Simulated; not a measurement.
# N6Th3Li6, PBE: a self-consistent calculation at fixed positions

Program: an electronic-structure code (development build), plane waves with its own PAW datasets. The cell is strained, with displaced atoms. It was generated, and needn't be a real material.

## Input

Lengths are in Å, energies in eV and positions fractional. Keys for the starting density, mixing and convergence are left out.

```yaml
crystal:
  lattice:
    - [3.226697, 5.484118, 0.069993]
    - [-3.263544, 5.505392, 0.102967]
    - [-0.028588, 0.086577, 5.519504]
  atoms:
    - { symbol: "N", position: [0.344325, 0.652521, 0.280673] }
    - { symbol: "N", position: [0.000754, 0.329063, 0.298412] }
    - { symbol: "N", position: [0.623304, 0.00842, 0.306403] }
    - { symbol: "N", position: [0.646707, 0.34062, 0.759665] }
    - { symbol: "N", position: [0.002516, 0.636732, 0.787861] }
    - { symbol: "N", position: [0.269976, 0.019872, 0.741316] }
    - { symbol: Th, position: [0.974621, 0.008556, 0.000157] }
    - { symbol: Th, position: [0.308855, 0.329234, 0.058957] }
    - { symbol: Th, position: [0.651982, 0.696774, 0.980503] }
    - { symbol: Li, position: [0.343474, 0.708382, 0.650716] }
    - { symbol: Li, position: [0.980032, 0.346004, 0.609071] }
    - { symbol: Li, position: [0.699959, 0.93361, 0.58775] }
    - { symbol: Li, position: [0.633422, 0.333819, 0.378595] }
    - { symbol: Li, position: [0.027115, 0.634568, 0.408574] }
    - { symbol: Li, position: [0.290911, 0.025323, 0.400837] }
kpoints:
  mp_grid: { grid: [3, 3, 3], shift: [0.0, 0.0, 0.5] }
magnetization:
  spin_polarized: false
scf:
  occupations: { method: fermi_dirac }
  lower_state_search: "off"
hamiltonian:
  pseudopotentials: { kind: paw }
  xc: pbe
basis:
  ecutwfc: 420
```

## Result

- Free energy: -43244.1956 eV per cell, -2882.9464 eV per atom (its zero depends on the PAW datasets)
- Energy extrapolated to zero smearing: -43244.1952 eV per cell
- Valence electrons: 84
- k-points at the start of the run: 14
- Spin: not polarised

Electrons near each atom are the smooth valence density's integral over a sphere (radii in Å: N 1.02, Th 1.40, Li 1.40). The spheres may overlap, only waves up to 11 Å⁻¹ are summed, and the values aren't ionic charges.

| Atom | Electrons |
|---|---|
| N 1 | 4.71 |
| N 2 | 4.83 |
| N 3 | 4.82 |
| N 4 | 4.68 |
| N 5 | 4.85 |
| N 6 | 4.82 |
| Th 7 | 8.61 |
| Th 8 | 8.70 |
| Th 9 | 8.64 |
| Li 10 | 3.52 |
| Li 11 | 3.93 |
| Li 12 | 3.99 |
| Li 13 | 3.33 |
| Li 14 | 3.24 |
| Li 15 | 3.76 |

Long-wave Fourier components of the smooth valence density, as its integral over the cell times exp(-iG·r), in electrons:

| h k l | d, Å | Re | Im |
|---|---|---|---|
| 0 1 0 | 5.603 | 0.16 | -0.83 |
| 1 0 0 | 5.572 | 0.81 | -1.71 |
| 0 0 1 | 5.517 | 9.96 | -1.23 |
| 1 1 0 | 5.493 | -2.46 | -1.54 |
| 0 1 1 | 3.981 | -3.90 | 1.68 |
| 1 1 1 | 3.955 | 3.76 | 3.37 |
| 1 0 1 | 3.935 | -1.62 | 3.32 |
| 1 0 -1 | 3.906 | 3.36 | -2.14 |
| 0 1 -1 | 3.884 | 3.34 | 0.73 |
| 1 1 -1 | 3.833 | -3.04 | -0.57 |
| 1 -1 0 | 3.245 | -1.45 | 1.86 |
| 1 2 0 | 3.198 | -2.35 | -2.41 |
| 2 1 0 | 3.180 | -6.70 | -1.17 |
| 1 -1 -1 | 2.809 | 2.79 | -1.03 |

This state isn't known to be the ground state.
